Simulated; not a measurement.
# As2V2Eu, r2SCAN: a self-consistent calculation at fixed positions

Program: an electronic-structure code (development build), plane waves with its own PAW datasets. The cell is a known structure type with other elements put in, at an estimated volume. It was generated, and needn't be a real material.

## Input

Lengths are in Å, energies in eV and positions fractional. Keys for the starting density, mixing and convergence are left out.

```yaml
crystal:
  lattice:
    - [2.16510264, 3.7500654, 0.0]
    - [-2.16510264, 3.7500654, 0.0]
    - [0.0, 0.0, 7.13572078]
  atoms:
    - { symbol: As, position: [0.3333, 0.3334, 0.26] }
    - { symbol: As, position: [0.6667, 0.6666, 0.74] }
    - { symbol: V, position: [0.3333, 0.3334, 0.62], spin: 2.0 }
    - { symbol: V, position: [0.6667, 0.6666, 0.38], spin: -2.0 }
    - { symbol: Eu, position: [0.0, 0.0, 0.0], spin: 7.0 }
kpoints:
  mp_grid: { grid: [5, 5, 3], shift: [0.0, 0.0, 0.0] }
magnetization:
  spin_polarized: true
scf:
  occupations: { method: fermi_dirac, width: 0.0402 }
hamiltonian:
  pseudopotentials: { kind: paw }
  xc: r2scan
basis:
  ecutwfc: 500
```

## Result

- Free energy: -24347.2598 eV per cell, -4869.4520 eV per atom (its zero depends on the PAW datasets)
- Energy extrapolated to zero smearing: -24347.2490 eV per cell
- Valence electrons: 73
- k-points at the start of the run: 24
- Spin: collinear
- Total spin moment of the cell: about 7.2 μB

Electrons near each atom are the smooth valence density's integral over a sphere (radii in Å: As 1.40, V 1.40, Eu 1.40). The spheres may overlap, only waves up to 11 Å⁻¹ are summed, and the values aren't ionic charges. The spin moments are the program's own, from other spheres that don't overlap.

| Atom | Electrons | Spin moment, μB |
|---|---|---|
| As 1 | 14.28 | 0.05 |
| As 2 | 14.28 | -0.11 |
| V 3 | 11.93 | 2.18 |
| V 4 | 11.92 | -2.05 |
| Eu 5 | 14.78 | 6.78 |

Long-wave Fourier components of the smooth valence density, as its integral over the cell times exp(-iG·r), in electrons:

| h k l | d, Å | Re | Im |
|---|---|---|---|
| 0 0 1 | 7.136 | -3.99 | 0.01 |
| 0 1 0 | 3.750 | -9.59 | -0.01 |
| 1 0 0 | 3.750 | -9.57 | -0.01 |
| 1 1 0 | 3.750 | -9.57 | 0.01 |
| 0 0 2 | 3.568 | -9.94 | 0.00 |
| 0 1 1 | 3.320 | 9.62 | -0.01 |
| 0 1 -1 | 3.320 | 25.8 | 0.01 |
| 1 0 1 | 3.320 | 9.61 | -0.01 |
| 1 0 -1 | 3.320 | 25.8 | 0.01 |
| 1 1 1 | 3.320 | 25.8 | -0.01 |
| 1 1 -1 | 3.320 | 9.61 | 0.01 |
| 0 1 2 | 2.585 | 6.13 | 0.00 |
| 0 1 -2 | 2.585 | 27.8 | 0.00 |
| 1 0 2 | 2.585 | 6.12 | 0.00 |

This state isn't known to be the ground state.
